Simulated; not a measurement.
# Ti2O4, r2SCANh: a self-consistent calculation at fixed positions

Program: an electronic-structure code (development build), plane waves with its own PAW datasets. The cell is strained, with displaced atoms. It was generated, and needn't be a real material.

## Input

Lengths are in Å, energies in eV and positions fractional. Keys for the starting density, mixing and convergence are left out.

```yaml
crystal:
  lattice:
    - [-1.94231777, 1.8857364, 4.72906841]
    - [1.86936778, -1.81375718, 4.67146247]
    - [1.90661443, 1.77805384, -4.70045837]
  atoms:
    - { symbol: Ti, position: [0.00250532, 0.00025869, 9.02e-05], spin: 1.0 }
    - { symbol: Ti, position: [0.74608414, 0.25688111, 0.50720114], spin: 1.0 }
    - { symbol: O, position: [0.17843563, 0.17568346, 0.99943478], spin: 0.0 }
    - { symbol: O, position: [0.9322062, 0.4248937, 0.50726098], spin: 0.0 }
    - { symbol: O, position: [0.5647926, 0.09024509, 0.50714391], spin: 0.0 }
    - { symbol: O, position: [0.8247248, 0.81717429, 0.00161995], spin: 0.0 }
kpoints:
  mp_grid: { grid: [3, 3, 4], shift: [0, 0, 0] }
magnetization:
  spin_polarized: true
scf:
  occupations: { method: fermi_dirac, width: 0.0191 }
hamiltonian:
  pseudopotentials: { kind: paw }
  xc: r2scanh
basis:
  ecutwfc: 500
```

## Result

The hybrid ran on the mesh above. Its free energy and density were then corrected to a 5×5×7 mesh, by adding the change that an r2SCAN run showed between the two meshes.

- Free energy: -7285.2274 eV per cell, -1214.2046 eV per atom (its zero depends on the PAW datasets)
- Valence electrons: 48
- k-points at the start of the run: 19
- Spin: collinear, with every site's spin moment under 0.01 μB

Electrons near each atom are the smooth valence density's integral over a sphere (radii in Å: Ti 1.40, O 0.95). The spheres may overlap, only waves up to 11 Å⁻¹ are summed, and the values aren't ionic charges.

| Atom | Electrons |
|---|---|
| Ti 1 | 13.20 |
| Ti 2 | 13.50 |
| O 3 | 6.04 |
| O 4 | 5.98 |
| O 5 | 6.06 |
| O 6 | 5.96 |

Long-wave Fourier components of the smooth valence density, as its integral over the cell times exp(-iG·r), in electrons:

| h k l | d, Å | Re | Im |
|---|---|---|---|
| 1 1 -1 | 4.699 | -0.35 | -0.43 |
| 1 0 -1 | 3.522 | 13.1 | -12.1 |
| 0 1 0 | 3.485 | 11.6 | -12.7 |
| 1 0 0 | 3.431 | 12.0 | 11.6 |
| 0 1 -1 | 3.396 | 11.9 | 12.7 |
| 1 -1 0 | 2.654 | 0.06 | -1.29 |
| 0 0 1 | 2.604 | 0.01 | 0.66 |
| 2 1 -2 | 2.429 | -1.78 | -1.95 |
| 2 1 -1 | 2.399 | -1.50 | 1.42 |
| 1 2 -1 | 2.393 | -1.85 | -2.18 |
| 1 2 -2 | 2.363 | -1.47 | 1.36 |
| 2 2 -2 | 2.350 | 7.46 | 0.03 |
| 2 0 -1 | 2.333 | 1.89 | 0.12 |
| 0 2 -1 | 2.290 | 2.91 | -0.29 |

This state isn't known to be the ground state. A hybrid can settle in a wrong state on a partly filled d or f shell, so these values are doubtful.
